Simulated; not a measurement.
# ZnO4C4H4, PBEsol: a self-consistent calculation at fixed positions

Program: an electronic-structure code (development build), plane waves with its own PAW datasets. The cell is strained, with displaced atoms. It was generated, and needn't be a real material.

## Input

Lengths are in Å, energies in eV and positions fractional. Keys for the starting density, mixing and convergence are left out.

```yaml
crystal:
  lattice:
    - [3.563183, 2.836098, 0.028164]
    - [3.69955, -3.008941, -0.056446]
    - [1.922905, -0.129072, -5.66355]
  atoms:
    - { symbol: Zn, position: [0.999297, 0.997324, 0.005525] }
    - { symbol: O, position: [0.813777, 0.201392, 0.742788] }
    - { symbol: O, position: [0.793711, 0.193442, 0.251342] }
    - { symbol: C, position: [0.404678, 0.403217, 0.581374] }
    - { symbol: C, position: [0.574523, 0.607105, 0.426859] }
    - { symbol: H, position: [0.215368, 0.544995, 0.672049] }
    - { symbol: H, position: [0.463701, 0.778701, 0.329817] }
    - { symbol: H, position: [0.295752, 0.298982, 0.501891] }
    - { symbol: H, position: [0.689879, 0.689376, 0.496115] }
    - { symbol: C, position: [0.540696, 0.190007, 0.753805] }
    - { symbol: C, position: [0.804711, 0.46705, 0.235989] }
    - { symbol: O, position: [0.400752, 0.017481, 0.897398] }
    - { symbol: O, position: [0.977814, 0.585676, 0.103082] }
kpoints:
  mp_grid: { grid: [4, 4, 3], shift: [0.0, 0.0, 0.5] }
magnetization:
  spin_polarized: false
scf:
  occupations: { method: fermi_dirac }
  lower_state_search: "off"
hamiltonian:
  pseudopotentials: { kind: paw }
  xc: pbesol
basis:
  ecutwfc: 420
```

## Result

- Free energy: -6570.3464 eV per cell, -505.4113 eV per atom (its zero depends on the PAW datasets)
- Energy extrapolated to zero smearing: -6570.3464 eV per cell
- Valence electrons: 56
- k-points at the start of the run: 26
- Spin: not polarised

Electrons near each atom are the smooth valence density's integral over a sphere (radii in Å: Zn 1.40, O 0.95, C 1.06, H 0.66). The spheres may overlap, only waves up to 11 Å⁻¹ are summed, and the values aren't ionic charges.

| Atom | Electrons |
|---|---|
| Zn 1 | 12.41 |
| O 2 | 6.04 |
| O 3 | 5.95 |
| C 4 | 5.19 |
| C 5 | 5.19 |
| H 6 | 0.84 |
| H 7 | 1.03 |
| H 8 | 0.94 |
| H 9 | 1.09 |
| C 10 | 6.26 |
| C 11 | 6.22 |
| O 12 | 6.16 |
| O 13 | 6.27 |

Long-wave Fourier components of the smooth valence density, as its integral over the cell times exp(-iG·r), in electrons:

| h k l | d, Å | Re | Im |
|---|---|---|---|
| 0 0 1 | 5.654 | 10.8 | -0.24 |
| 0 1 0 | 4.527 | 6.04 | -9.96 |
| 1 0 0 | 4.372 | 5.89 | 9.76 |
| 0 1 1 | 4.029 | 21.1 | 9.13 |
| 1 0 1 | 3.817 | 21.3 | -8.86 |
| 1 1 1 | 3.476 | -3.97 | -0.40 |
| 1 1 0 | 3.432 | 10.3 | -0.44 |
| 1 0 -1 | 3.186 | 8.32 | 5.80 |
| 0 1 -1 | 3.186 | 7.91 | -5.49 |
| 1 -1 0 | 2.919 | -2.07 | -2.03 |
| 0 0 2 | 2.827 | 1.23 | -1.20 |
| 0 1 2 | 2.702 | 3.99 | 18.2 |
| 1 1 2 | 2.643 | 5.43 | -0.69 |
| 1 -1 -1 | 2.625 | -1.68 | -5.41 |

This state isn't known to be the ground state.
